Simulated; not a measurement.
# Pb2Nb6, LDA with spin-orbit coupling: a self-consistent calculation at fixed positions

Program: an electronic-structure code (development build), plane waves with its own PAW datasets. The cell is strained, with displaced atoms. It was generated, and needn't be a real material.

## Input

Lengths are in Å, energies in eV and positions fractional. Keys for the starting density, mixing and convergence are left out.

```yaml
crystal:
  lattice:
    - [5.378855, 0.062313, -0.014677]
    - [0.062313, 5.288154, -0.038458]
    - [-0.014677, -0.038458, 5.254512]
  atoms:
    - { symbol: Pb, position: [0.989403, 0.998154, 0.001818] }
    - { symbol: Pb, position: [0.497961, 0.50452, 0.499393] }
    - { symbol: Nb, position: [0.242685, 0.000976, 0.505853], spin: 1, spin_axis: [-0.00279, -0.00732, 0.99997] }
    - { symbol: Nb, position: [0.504, 0.752916, 0.007676], spin: 1, spin_axis: [-0.00279, -0.00732, 0.99997] }
    - { symbol: Nb, position: [0.742908, 0.006287, 0.504989], spin: 1, spin_axis: [-0.00279, -0.00732, 0.99997] }
    - { symbol: Nb, position: [0.506901, 0.250814, 0.000636], spin: 1, spin_axis: [-0.00279, -0.00732, 0.99997] }
    - { symbol: Nb, position: [0.002637, 0.49998, 0.742353], spin: 1, spin_axis: [-0.00279, -0.00732, 0.99997] }
    - { symbol: Nb, position: [0.994167, 0.497696, 0.248268], spin: 1, spin_axis: [-0.00279, -0.00732, 0.99997] }
kpoints:
  mp_grid: { grid: [4, 4, 4], shift: [0.0, 0.0, 0.5] }
magnetization:
  noncollinear: true
  spin_orbit: true
scf:
  occupations: { method: fermi_dirac }
hamiltonian:
  pseudopotentials: { kind: paw_fr }
  xc: lda
basis:
  ecutwfc: 420
```

## Result

- Free energy: -49939.4285 eV per cell, -6242.4286 eV per atom (its zero depends on the PAW datasets)
- Energy extrapolated to zero smearing: -49939.2725 eV per cell
- Valence electrons: 106
- k-points at the start of the run: 64
- Spin: spinor wavefunctions, with every site's spin moment under 0.01 μB

Electrons near each atom are the smooth valence density's integral over a sphere (radii in Å: Pb 1.40, Nb 1.40). The spheres may overlap, only waves up to 11 Å⁻¹ are summed, and the values aren't ionic charges.

| Atom | Electrons |
|---|---|
| Pb 1 | 12.49 |
| Pb 2 | 12.49 |
| Nb 3 | 11.43 |
| Nb 4 | 11.46 |
| Nb 5 | 11.46 |
| Nb 6 | 11.47 |
| Nb 7 | 11.48 |
| Nb 8 | 11.48 |

Long-wave Fourier components of the smooth valence density, as its integral over the cell times exp(-iG·r), in electrons:

| h k l | d, Å | Re | Im |
|---|---|---|---|
| 1 0 0 | 5.378 | 0.01 | 1.54 |
| 0 1 0 | 5.287 | 0.13 | -0.18 |
| 0 0 1 | 5.254 | -0.40 | -0.02 |
| 1 1 0 | 3.815 | 1.78 | 0.29 |
| 1 0 -1 | 3.768 | 0.62 | 0.95 |
| 0 1 -1 | 3.754 | 1.65 | -0.29 |
| 1 0 1 | 3.748 | 1.67 | 1.69 |
| 1 -1 0 | 3.727 | 0.90 | 0.83 |
| 0 1 1 | 3.700 | 2.18 | 0.72 |
| 1 1 -1 | 3.108 | 0.79 | 0.82 |
| 1 1 1 | 3.066 | -0.71 | 0.62 |
| 1 -1 1 | 3.049 | 0.34 | -0.02 |
| 1 -1 -1 | 3.030 | 0.18 | 0.22 |
| 2 0 0 | 2.689 | 25.2 | -0.62 |

This state isn't known to be the ground state.
